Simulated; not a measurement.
# Li, a composed functional: a self-consistent calculation at fixed positions

Program: an electronic-structure code (development build), plane waves with its own PAW datasets. The system is an isolated atom, molecule or cluster in a periodic box.

## Input

Lengths are in Å, energies in eV and positions fractional. Keys for the starting density, mixing and convergence are left out.

```yaml
crystal:
  lattice:
    - [10.837648, 0.0, 0.0]
    - [0.0, 11.028763, 0.0]
    - [0.0, 0.0, 10.744062]
  atoms:
    - { symbol: Li, position: [0.5, 0.5, 0.5], spin: 1.0 }
kpoints:
  mp_grid: { grid: [1, 1, 1], shift: [0, 0, 0] }
magnetization:
  spin_polarized: true
scf:
  occupations: { method: gaussian, width: 0.0772 }
hamiltonian:
  pseudopotentials: { kind: paw }
  xc:
    exchange: hjs_pbesol
    correlation: pbesol
    exx: { coeff: 0.323, omega: 0.285 }
basis:
  ecutwfc: 420
```

## Result

- Free energy: -202.1386 eV per cell, -202.1386 eV per atom (its zero depends on the PAW datasets)
- Valence electrons: 3
- k-points at the start of the run: 1
- Spin: collinear
- Total spin moment of the cell: about 1.0 μB

Electrons near each atom are the smooth valence density's integral over a sphere (radii in Å: Li 1.40). The spheres may overlap, only waves up to 11 Å⁻¹ are summed, and the values aren't ionic charges. The spin moments are the program's own, from other spheres that don't overlap.

| Atom | Electrons | Spin moment, μB |
|---|---|---|
| Li 1 | 2.21 | 0.99 |

Long-wave Fourier components of the smooth valence density, as its integral over the cell times exp(-iG·r), in electrons:

| h k l | d, Å | Re | Im |
|---|---|---|---|
| 0 1 0 | 11.029 | -2.75 | 0.00 |
| 1 0 0 | 10.838 | -2.74 | 0.00 |
| 0 0 1 | 10.744 | -2.74 | 0.00 |
| 1 1 0 | 7.730 | 2.55 | 0.00 |
| 1 -1 0 | 7.730 | 2.55 | 0.00 |
| 0 1 1 | 7.696 | 2.55 | 0.00 |
| 0 1 -1 | 7.696 | 2.55 | 0.00 |
| 1 0 1 | 7.630 | 2.54 | 0.00 |
| 1 0 -1 | 7.630 | 2.54 | 0.00 |
| 1 1 1 | 6.275 | -2.39 | 0.00 |
| 1 1 -1 | 6.275 | -2.39 | 0.00 |
| 1 -1 1 | 6.275 | -2.39 | 0.00 |
| 1 -1 -1 | 6.275 | -2.39 | 0.00 |
| 0 2 0 | 5.514 | 2.29 | 0.00 |

This state isn't known to be the ground state.
